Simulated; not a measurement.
# F4Mn2, PBE: a self-consistent calculation at fixed positions

Program: an electronic-structure code (development build), plane waves with its own PAW datasets. The cell is strained, with displaced atoms. It was generated, and needn't be a real material.

## Input

Lengths are in Å, energies in eV and positions fractional. Keys for the starting density, mixing and convergence are left out.

```yaml
crystal:
  lattice:
    - [4.895321, 0.0047, -0.084901]
    - [0.0047, 4.940646, 0.037727]
    - [-0.057832, 0.025699, 3.293531]
  atoms:
    - { symbol: F, position: [0.32142, 0.301525, 0.931752] }
    - { symbol: F, position: [0.193119, 0.784061, 0.527015] }
    - { symbol: F, position: [0.696156, 0.67886, 0.011543] }
    - { symbol: F, position: [0.794863, 0.159452, 0.529546] }
    - { symbol: Mn, position: [0.983696, 0.967114, 0.97713] }
    - { symbol: Mn, position: [0.477482, 0.492937, 0.466319] }
kpoints:
  mp_grid: { grid: [4, 4, 6], shift: [0.0, 0.5, 0.5] }
magnetization:
  spin_polarized: false
scf:
  occupations: { method: fermi_dirac, width: 0.0743 }
  lower_state_search: "off"
hamiltonian:
  pseudopotentials: { kind: paw }
  xc: pbe
basis:
  ecutwfc: 420
```

## Result

- Free energy: -11027.8496 eV per cell, -1837.9749 eV per atom (its zero depends on the PAW datasets)
- Energy extrapolated to zero smearing: -11027.7131 eV per cell
- Valence electrons: 58
- k-points at the start of the run: 48
- Spin: not polarised

Electrons near each atom are the smooth valence density's integral over a sphere (radii in Å: F 0.96, Mn 1.40). The spheres may overlap, only waves up to 11 Å⁻¹ are summed, and the values aren't ionic charges.

| Atom | Electrons |
|---|---|
| F 1 | 6.68 |
| F 2 | 6.69 |
| F 3 | 6.69 |
| F 4 | 6.68 |
| Mn 5 | 14.31 |
| Mn 6 | 14.33 |

Long-wave Fourier components of the smooth valence density, as its integral over the cell times exp(-iG·r), in electrons:

| h k l | d, Å | Re | Im |
|---|---|---|---|
| 0 1 0 | 4.940 | -0.25 | 2.59 |
| 1 0 0 | 4.893 | -0.82 | -0.06 |
| 1 1 0 | 3.481 | 24.6 | 7.91 |
| 1 -1 0 | 3.472 | 24.9 | -0.17 |
| 0 0 1 | 3.292 | -0.24 | 3.28 |
| 1 0 -1 | 2.776 | 10.5 | -0.33 |
| 0 1 1 | 2.759 | 13.5 | 5.56 |
| 0 1 -1 | 2.720 | 9.47 | -1.70 |
| 1 0 1 | 2.688 | 13.7 | 6.01 |
| 0 2 0 | 2.470 | 4.24 | 1.28 |
| 2 0 0 | 2.446 | 3.26 | 4.59 |
| 1 -1 -1 | 2.433 | 15.8 | -3.58 |
| 1 1 -1 | 2.408 | -13.5 | -1.06 |
| 1 1 1 | 2.375 | -17.4 | -1.33 |

This state isn't known to be the ground state.
